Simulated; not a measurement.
# Ge6Lu10, PBE: a self-consistent calculation at fixed positions

Program: an electronic-structure code (development build), plane waves with its own PAW datasets. The cell is a known structure type with other elements put in, then strained and with its atoms displaced. It was generated, and needn't be a real material.

## Input

Lengths are in Å, energies in eV and positions fractional. Keys for the starting density, mixing and convergence are left out.

```yaml
crystal:
  lattice:
    - [-0.02034, 7.359632, -0.00069]
    - [7.372436, -0.02034, 0.011634]
    - [3.665759, 3.670256, -6.577624]
  atoms:
    - { symbol: Ge, position: [0.270609, 0.245027, 0.521878] }
    - { symbol: Ge, position: [0.757612, 0.762166, 0.482645] }
    - { symbol: Ge, position: [0.857359, 0.396348, 0.991473] }
    - { symbol: Ge, position: [0.394793, 0.100958, 0.008001] }
    - { symbol: Ge, position: [0.12414, 0.627396, 0.964874] }
    - { symbol: Ge, position: [0.571423, 0.839187, 0.038887] }
    - { symbol: Lu, position: [0.001609, 0.986186, 0.000971] }
    - { symbol: Lu, position: [0.53446, 0.516058, 0.963415] }
    - { symbol: Lu, position: [0.834342, 0.350811, 0.704884] }
    - { symbol: Lu, position: [0.304487, 0.420099, 0.699381] }
    - { symbol: Lu, position: [0.455413, 0.977293, 0.734002] }
    - { symbol: Lu, position: [0.960024, 0.831567, 0.717092] }
    - { symbol: Lu, position: [0.639232, 0.516694, 0.316089] }
    - { symbol: Lu, position: [0.192235, 0.694079, 0.279084] }
    - { symbol: Lu, position: [0.02097, 0.18202, 0.282467] }
    - { symbol: Lu, position: [0.530564, 0.047419, 0.295752] }
kpoints:
  mp_grid: { grid: [3, 3, 3], shift: [0.5, 0.0, 0.5] }
magnetization:
  spin_polarized: false
scf:
  occupations: { method: fermi_dirac }
  lower_state_search: "off"
hamiltonian:
  pseudopotentials: { kind: paw }
  xc: pbe
basis:
  ecutwfc: 420
```

## Result

- Free energy: -173100.5470 eV per cell, -10818.7842 eV per atom (its zero depends on the PAW datasets)
- Energy extrapolated to zero smearing: -173100.3035 eV per cell
- Valence electrons: 334
- k-points at the start of the run: 14
- Spin: not polarised

Electrons near each atom are the smooth valence density's integral over a sphere (radii in Å: Ge 1.40, Lu 1.40). The spheres may overlap, only waves up to 11 Å⁻¹ are summed, and the values aren't ionic charges.

| Atom | Electrons |
|---|---|
| Ge 1 | 13.28 |
| Ge 2 | 12.98 |
| Ge 3 | 13.38 |
| Ge 4 | 13.35 |
| Ge 5 | 13.21 |
| Ge 6 | 13.46 |
| Lu 7 | 23.03 |
| Lu 8 | 23.10 |
| Lu 9 | 22.96 |
| Lu 10 | 23.10 |
| Lu 11 | 23.03 |
| Lu 12 | 22.96 |
| Lu 13 | 23.01 |
| Lu 14 | 23.05 |
| Lu 15 | 22.82 |
| Lu 16 | 22.90 |

Long-wave Fourier components of the smooth valence density, as its integral over the cell times exp(-iG·r), in electrons:

| h k l | d, Å | Re | Im |
|---|---|---|---|
| 0 0 1 | 6.583 | 25.2 | 6.27 |
| 0 1 0 | 6.441 | 0.37 | -0.91 |
| 1 0 1 | 6.425 | 3.71 | 8.56 |
| 0 1 1 | 6.424 | 10.4 | 3.52 |
| 1 0 0 | 6.424 | -7.34 | -1.47 |
| 1 -1 0 | 5.223 | 10.5 | -14.8 |
| 1 1 1 | 5.194 | 11.1 | -30.0 |
| 1 -1 1 | 4.096 | 3.04 | 3.06 |
| 1 -1 -1 | 4.087 | -19.0 | -9.43 |
| 1 1 0 | 4.082 | 1.59 | -9.24 |
| 1 1 2 | 4.074 | 6.60 | 10.3 |
| 0 1 -1 | 3.776 | -0.03 | 20.5 |
| 1 0 2 | 3.770 | -13.4 | -2.83 |
| 1 0 -1 | 3.769 | -1.94 | -7.35 |

This state isn't known to be the ground state.
